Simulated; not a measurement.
# Mg4I2Si2, a composed functional: a self-consistent calculation at fixed positions

Program: an electronic-structure code (development build), plane waves with its own PAW datasets. The cell is a known structure type with other elements put in, at an estimated volume. It was generated, and needn't be a real material.

## Input

Lengths are in Å, energies in eV and positions fractional. Keys for the starting density, mixing and convergence are left out.

```yaml
crystal:
  lattice:
    - [2.432587, 4.213362, 0.0]
    - [-2.432587, 4.213362, 0.0]
    - [0.0, 0.0, 9.769234]
  atoms:
    - { symbol: Mg, position: [0.33333, 0.33334, 0.5782] }
    - { symbol: Mg, position: [0.66666, 0.66667, 0.0782] }
    - { symbol: Mg, position: [0.33333, 0.33334, 0.9218] }
    - { symbol: Mg, position: [0.66667, 0.66667, 0.4218] }
    - { symbol: I, position: [0.33333, 0.33334, 0.25] }
    - { symbol: I, position: [0.66666, 0.66667, 0.75] }
    - { symbol: Si, position: [0.0, 0.0, 0.25] }
    - { symbol: Si, position: [0.0, 0.0, 0.75] }
kpoints:
  mp_grid: { grid: [4, 4, 2], shift: [0.0, 0.0, 0.5] }
magnetization:
  spin_polarized: false
scf:
  occupations: { method: methfessel_paxton, width: 0.1881 }
  lower_state_search: "off"
hamiltonian:
  pseudopotentials: { kind: paw }
  xc: { exchange: r2scan, correlation: pbe }
basis:
  ecutwfc: 500
```

## Result

- Free energy: -24032.0888 eV per cell, -3004.0111 eV per atom (its zero depends on the PAW datasets)
- Energy extrapolated to zero smearing: -24032.0910 eV per cell
- Valence electrons: 82
- k-points at the start of the run: 4
- Spin: not polarised

Electrons near each atom are the smooth valence density's integral over a sphere (radii in Å: Mg 1.40, I 1.40, Si 1.40). The spheres may overlap, only waves up to 11 Å⁻¹ are summed, and the values aren't ionic charges.

| Atom | Electrons |
|---|---|
| Mg 1 | 8.74 |
| Mg 2 | 8.74 |
| Mg 3 | 8.74 |
| Mg 4 | 8.74 |
| I 5 | 15.11 |
| I 6 | 15.11 |
| Si 7 | 3.02 |
| Si 8 | 3.02 |

Long-wave Fourier components of the smooth valence density, as its integral over the cell times exp(-iG·r), in electrons:

| h k l | d, Å | Re | Im |
|---|---|---|---|
| 0 0 2 | 4.885 | -13.3 | 0.00 |
| 0 1 0 | 4.213 | -24.4 | 0.00 |
| 1 0 0 | 4.213 | -24.4 | 0.00 |
| 1 1 0 | 4.213 | -24.4 | 0.00 |
| 0 1 1 | 3.869 | -8.20 | 0.00 |
| 0 1 -1 | 3.869 | 8.20 | 0.00 |
| 1 0 1 | 3.869 | -8.20 | 0.00 |
| 1 0 -1 | 3.869 | 8.20 | 0.00 |
| 1 1 1 | 3.869 | 8.20 | 0.00 |
| 1 1 -1 | 3.869 | -8.20 | 0.00 |
| 0 1 2 | 3.190 | 0.25 | 0.00 |
| 0 1 -2 | 3.190 | 0.25 | 0.00 |
| 1 0 2 | 3.190 | 0.25 | 0.00 |
| 1 0 -2 | 3.190 | 0.25 | 0.00 |

This state isn't known to be the ground state.
